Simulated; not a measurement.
# Ba3Er4O9, PBE: a self-consistent calculation at fixed positions

Program: an electronic-structure code (development build), plane waves with its own PAW datasets. The cell is disordered. It was generated, and needn't be a real material.

## Input

Lengths are in Å, energies in eV and positions fractional. Keys for the starting density, mixing and convergence are left out.

```yaml
crystal:
  lattice:
    - [6.185944, -0.63446, 0.744671]
    - [1.394167, 6.679065, -0.303952]
    - [-0.179182, -0.158998, 7.187544]
  atoms:
    - { symbol: Ba, position: [0.91711, 0.285713, 0.670229] }
    - { symbol: Ba, position: [0.6283, 0.173409, 0.06747] }
    - { symbol: Ba, position: [0.124409, 0.111675, 0.2259] }
    - { symbol: Er, position: [0.260561, 0.619339, 0.205672] }
    - { symbol: Er, position: [0.358486, 0.523554, 0.623381] }
    - { symbol: Er, position: [0.763688, 0.563666, 0.325159] }
    - { symbol: Er, position: [0.663437, 0.691891, 0.91622] }
    - { symbol: O, position: [0.53198, 0.868268, 0.274669] }
    - { symbol: O, position: [0.904747, 0.875659, 0.421079] }
    - { symbol: O, position: [0.45081, 0.042217, 0.463276] }
    - { symbol: O, position: [0.032755, 0.001005, 0.885019] }
    - { symbol: O, position: [0.977898, 0.817241, 0.044413] }
    - { symbol: O, position: [0.454718, 0.968531, 0.786258] }
    - { symbol: O, position: [0.631499, 0.862376, 0.539099] }
    - { symbol: O, position: [0.213701, 0.755817, 0.897379] }
    - { symbol: O, position: [0.505653, 0.203505, 0.728702] }
kpoints:
  mp_grid: { grid: [3, 3, 3], shift: [0.0, 0.5, 0.0] }
magnetization:
  spin_polarized: false
scf:
  occupations: { method: fermi_dirac }
  lower_state_search: "off"
hamiltonian:
  pseudopotentials: { kind: paw }
  xc: pbe
basis:
  ecutwfc: 420
```

## Result

- Free energy: -71283.2267 eV per cell, -4455.2017 eV per atom (its zero depends on the PAW datasets)
- Energy extrapolated to zero smearing: -71282.1134 eV per cell
- Valence electrons: 172
- k-points at the start of the run: 14
- Spin: not polarised

Electrons near each atom are the smooth valence density's integral over a sphere (radii in Å: Ba 1.40, Er 1.40, O 0.95). The spheres may overlap, only waves up to 11 Å⁻¹ are summed, and the values aren't ionic charges.

| Atom | Electrons |
|---|---|
| Ba 1 | 7.44 |
| Ba 2 | 7.48 |
| Ba 3 | 7.48 |
| Er 4 | 20.05 |
| Er 5 | 20.02 |
| Er 6 | 20.12 |
| Er 7 | 20.03 |
| O 8 | 5.50 |
| O 9 | 5.43 |
| O 10 | 5.36 |
| O 11 | 5.44 |
| O 12 | 5.49 |
| O 13 | 5.37 |
| O 14 | 5.33 |
| O 15 | 5.44 |
| O 16 | 5.46 |

Long-wave Fourier components of the smooth valence density, as its integral over the cell times exp(-iG·r), in electrons:

| h k l | d, Å | Re | Im |
|---|---|---|---|
| 0 0 1 | 7.134 | 1.95 | -8.61 |
| 0 1 0 | 6.775 | -19.1 | 40.7 |
| 1 0 0 | 6.199 | -24.1 | 4.87 |
| 0 1 -1 | 5.125 | -3.22 | 4.87 |
| 1 0 1 | 4.941 | 9.97 | -12.5 |
| 1 1 0 | 4.833 | 3.51 | -2.53 |
| 0 1 1 | 4.725 | 23.7 | 22.5 |
| 1 0 -1 | 4.455 | 5.75 | 17.2 |
| 1 -1 0 | 4.352 | 11.9 | 10.8 |
| 1 1 1 | 4.045 | 3.88 | -1.00 |
| 1 1 -1 | 3.959 | 11.5 | -6.90 |
| 1 -1 1 | 3.941 | -8.41 | 1.06 |
| 0 0 2 | 3.567 | -15.0 | 7.19 |
| 1 -1 -1 | 3.524 | 11.0 | -14.9 |

This state isn't known to be the ground state.
